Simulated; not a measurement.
# Se6Tl6B2, RPBE: a self-consistent calculation at fixed positions

Program: an electronic-structure code (development build), plane waves with its own PAW datasets. The cell is strained, with displaced atoms. It was generated, and needn't be a real material.

## Input

Lengths are in Å, energies in eV and positions fractional. Keys for the starting density, mixing and convergence are left out.

```yaml
crystal:
  lattice:
    - [5.66785, -0.011867, -0.039406]
    - [-0.021605, 10.363314, 0.069379]
    - [-0.973008, 0.048597, 7.045286]
  atoms:
    - { symbol: Se, position: [0.693752, 0.247543, 0.450815] }
    - { symbol: Se, position: [0.314407, 0.751836, 0.543167] }
    - { symbol: Se, position: [0.246234, 0.082511, 0.169663] }
    - { symbol: Se, position: [0.745158, 0.58422, 0.829316] }
    - { symbol: Se, position: [0.751315, 0.9205, 0.830568] }
    - { symbol: Se, position: [0.24533, 0.419871, 0.167893] }
    - { symbol: Tl, position: [0.728761, 0.558402, 0.326097] }
    - { symbol: Tl, position: [0.270429, 0.058857, 0.661036] }
    - { symbol: Tl, position: [0.264608, 0.444369, 0.66876] }
    - { symbol: Tl, position: [0.737212, 0.942771, 0.336289] }
    - { symbol: Tl, position: [0.809555, 0.249764, 0.976046] }
    - { symbol: Tl, position: [0.188011, 0.746336, 0.019282] }
    - { symbol: B, position: [0.398924, 0.248491, 0.258314] }
    - { symbol: B, position: [0.598122, 0.751222, 0.747044] }
kpoints:
  mp_grid: { grid: [3, 2, 3], shift: [0.5, 0.0, 0.5] }
magnetization:
  spin_polarized: false
scf:
  occupations: { method: fermi_dirac }
  lower_state_search: "off"
hamiltonian:
  pseudopotentials: { kind: paw }
  xc: rpbe
basis:
  ecutwfc: 420
```

## Result

- Free energy: -101924.2696 eV per cell, -7280.3050 eV per atom (its zero depends on the PAW datasets)
- Energy extrapolated to zero smearing: -101924.2690 eV per cell
- Valence electrons: 180
- k-points at the start of the run: 10
- Spin: not polarised

Electrons near each atom are the smooth valence density's integral over a sphere (radii in Å: Se 1.40, Tl 1.40, B 1.15). The spheres may overlap, only waves up to 11 Å⁻¹ are summed, and the values aren't ionic charges.

| Atom | Electrons |
|---|---|
| Se 1 | 15.06 |
| Se 2 | 15.06 |
| Se 3 | 15.09 |
| Se 4 | 15.11 |
| Se 5 | 15.07 |
| Se 6 | 15.06 |
| Tl 7 | 11.13 |
| Tl 8 | 11.13 |
| Tl 9 | 11.13 |
| Tl 10 | 11.13 |
| Tl 11 | 11.15 |
| Tl 12 | 11.14 |
| B 13 | 2.83 |
| B 14 | 2.88 |

Long-wave Fourier components of the smooth valence density, as its integral over the cell times exp(-iG·r), in electrons:

| h k l | d, Å | Re | Im |
|---|---|---|---|
| 0 1 0 | 10.363 | 0.27 | 0.17 |
| 0 0 1 | 7.038 | -0.04 | -0.37 |
| 0 1 1 | 5.858 | -23.1 | 0.18 |
| 0 1 -1 | 5.787 | 20.0 | -0.12 |
| 1 0 0 | 5.609 | -10.6 | 0.30 |
| 0 2 0 | 5.181 | 6.86 | -1.67 |
| 1 -1 0 | 4.938 | -0.19 | 1.81 |
| 1 1 0 | 4.928 | 0.78 | -0.26 |
| 1 0 -1 | 4.730 | 30.8 | 1.02 |
| 1 -1 -1 | 4.321 | 18.4 | -0.20 |
| 1 1 -1 | 4.285 | -16.9 | 1.17 |
| 0 2 1 | 4.199 | 6.10 | -0.33 |
| 0 2 -1 | 4.146 | 6.84 | -0.36 |
| 1 0 1 | 4.108 | 6.19 | -0.66 |

This state isn't known to be the ground state.
